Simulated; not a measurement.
# AgNb3, r2SCAN: a self-consistent calculation at fixed positions

Program: an electronic-structure code (development build), plane waves with its own PAW datasets. The cell is a known structure type with other elements put in, at an estimated volume. It was generated, and needn't be a real material.

## Input

Lengths are in Å, energies in eV and positions fractional. Keys for the starting density, mixing and convergence are left out.

```yaml
crystal:
  lattice:
    - [5.03909817, 0.0, 0.0]
    - [0.0, 5.03909817, 0.0]
    - [0.0, 0.0, 5.03909817]
  atoms:
    - { symbol: Ag, position: [0.0, 0.0, 0.0] }
    - { symbol: Nb, position: [0.5, 0.0, 0.5] }
    - { symbol: Nb, position: [0.0, 0.5, 0.5] }
    - { symbol: Nb, position: [0.5, 0.5, 0.0] }
kpoints:
  mp_grid: { grid: [4, 4, 4], shift: [0.0, 0.0, 0.0] }
magnetization:
  spin_polarized: false
scf:
  occupations: { method: tetrahedron }
  lower_state_search: "off"
hamiltonian:
  pseudopotentials: { kind: paw }
  xc: r2scan
basis:
  ecutwfc: 500
```

## Result

- Free energy: -21285.4989 eV per cell, -5321.3747 eV per atom (its zero depends on the PAW datasets)
- Valence electrons: 58
- k-points at the start of the run: 10
- Spin: not polarised

Electrons near each atom are the smooth valence density's integral over a sphere (radii in Å: Ag 1.40, Nb 1.40). The spheres may overlap, only waves up to 11 Å⁻¹ are summed, and the values aren't ionic charges.

| Atom | Electrons |
|---|---|
| Ag 1 | 17.82 |
| Nb 2 | 10.70 |
| Nb 3 | 10.70 |
| Nb 4 | 10.70 |

Long-wave Fourier components of the smooth valence density, as its integral over the cell times exp(-iG·r), in electrons:

| h k l | d, Å | Re | Im |
|---|---|---|---|
| 0 0 1 | 5.039 | 6.31 | 0.00 |
| 0 1 0 | 5.039 | 6.31 | 0.00 |
| 1 0 0 | 5.039 | 6.31 | 0.00 |
| 0 1 1 | 3.563 | 6.33 | 0.00 |
| 0 1 -1 | 3.563 | 6.33 | 0.00 |
| 1 0 1 | 3.563 | 6.33 | 0.00 |
| 1 0 -1 | 3.563 | 6.33 | 0.00 |
| 1 1 0 | 3.563 | 6.33 | 0.00 |
| 1 -1 0 | 3.563 | 6.33 | 0.00 |
| 1 1 1 | 2.909 | 31.4 | 0.00 |
| 1 1 -1 | 2.909 | 31.4 | 0.00 |
| 1 -1 1 | 2.909 | 31.4 | 0.00 |
| 1 -1 -1 | 2.909 | 31.4 | 0.00 |
| 0 0 2 | 2.519 | 27.0 | 0.00 |

This state isn't known to be the ground state.
